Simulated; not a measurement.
# Ru2AlNb, PBE +U with spin-orbit coupling: a self-consistent calculation at fixed positions

Program: an electronic-structure code (development build), plane waves with its own PAW datasets. The cell is strained, with displaced atoms. It was generated, and needn't be a real material.

## Input

Lengths are in Å, energies in eV and positions fractional. Keys for the starting density, mixing and convergence are left out.

```yaml
crystal:
  lattice:
    - [-0.00343, 3.055814, 3.057407]
    - [3.064544, -0.00577, 3.059747]
    - [3.058305, 3.051915, 0.00047]
  atoms:
    - { symbol: Ru, position: [0.258053, 0.3266, 0.221964], spin: 2, spin_axis: [0.70785, 0.70637, 0.00011] }
    - { symbol: Ru, position: [0.776234, 0.762128, 0.757358], spin: 2, spin_axis: [0.70785, 0.70637, 0.00011] }
    - { symbol: Al, position: [0.996835, 0.931017, 0.042057] }
    - { symbol: Nb, position: [0.479727, 0.48373, 0.531189], spin: 1, spin_axis: [0.70785, 0.70637, 0.00011] }
kpoints:
  mp_grid: { grid: [5, 5, 5], shift: [0.5, 0.5, 0.5] }
magnetization:
  noncollinear: true
  spin_orbit: true
scf:
  occupations: { method: methfessel_paxton, width: 0.2816 }
hamiltonian:
  pseudopotentials: { kind: paw_fr }
  xc: pbe
  hubbard:
    projectors: all-electron-ortho-atomic
    sites: [{ species: Ru, l: d, u_eff: 0.7 }]
basis:
  ecutwfc: 420
```

## Result

- Free energy: -16850.8231 eV per cell, -4212.7058 eV per atom (its zero depends on the PAW datasets)
- Energy extrapolated to zero smearing: -16850.8274 eV per cell
- Valence electrons: 48
- k-points at the start of the run: 125
- Spin: spinor wavefunctions, with every site's spin moment under 0.01 μB

Electrons near each atom are the smooth valence density's integral over a sphere (radii in Å: Ru 1.40, Al 1.40, Nb 1.40). The spheres may overlap, only waves up to 11 Å⁻¹ are summed, and the values aren't ionic charges.

| Atom | Electrons |
|---|---|
| Ru 1 | 15.66 |
| Ru 2 | 15.53 |
| Al 3 | 2.97 |
| Nb 4 | 11.75 |

Eigenvalues of the Hubbard occupation matrices (spin and orbital together):

- Ru 1 4d: 0.64 0.65 0.67 0.67 0.79 0.79 0.81 0.81 0.85 0.85
- Ru 2 4d: 0.64 0.64 0.66 0.66 0.80 0.80 0.82 0.82 0.84 0.84

Long-wave Fourier components of the smooth valence density, as the integral over the cell of the density times exp(-iG·r), in electrons:

| h k l | d, Å | Re | Im |
|---|---|---|---|
| 0 1 0 | 3.538 | -11.4 | 0.85 |
| 1 0 0 | 3.535 | -5.68 | -1.16 |
| 1 1 1 | 3.529 | -6.31 | -0.32 |
| 0 0 1 | 3.529 | -4.42 | 1.46 |
| 0 1 1 | 3.063 | -11.8 | 3.70 |
| 1 1 0 | 3.058 | -10.8 | 9.34 |
| 1 0 1 | 3.057 | -12.0 | 0.18 |
| 1 -1 0 | 2.167 | 16.6 | 2.28 |
| 1 2 1 | 2.165 | 14.6 | -6.63 |
| 1 0 -1 | 2.163 | 16.8 | -0.91 |
| 0 1 -1 | 2.163 | 15.6 | -2.97 |
| 2 1 1 | 2.161 | 16.0 | -4.76 |
| 1 1 2 | 2.160 | 16.7 | -3.97 |
| 0 2 1 | 1.849 | -0.78 | -1.46 |

This state isn't known to be the ground state.
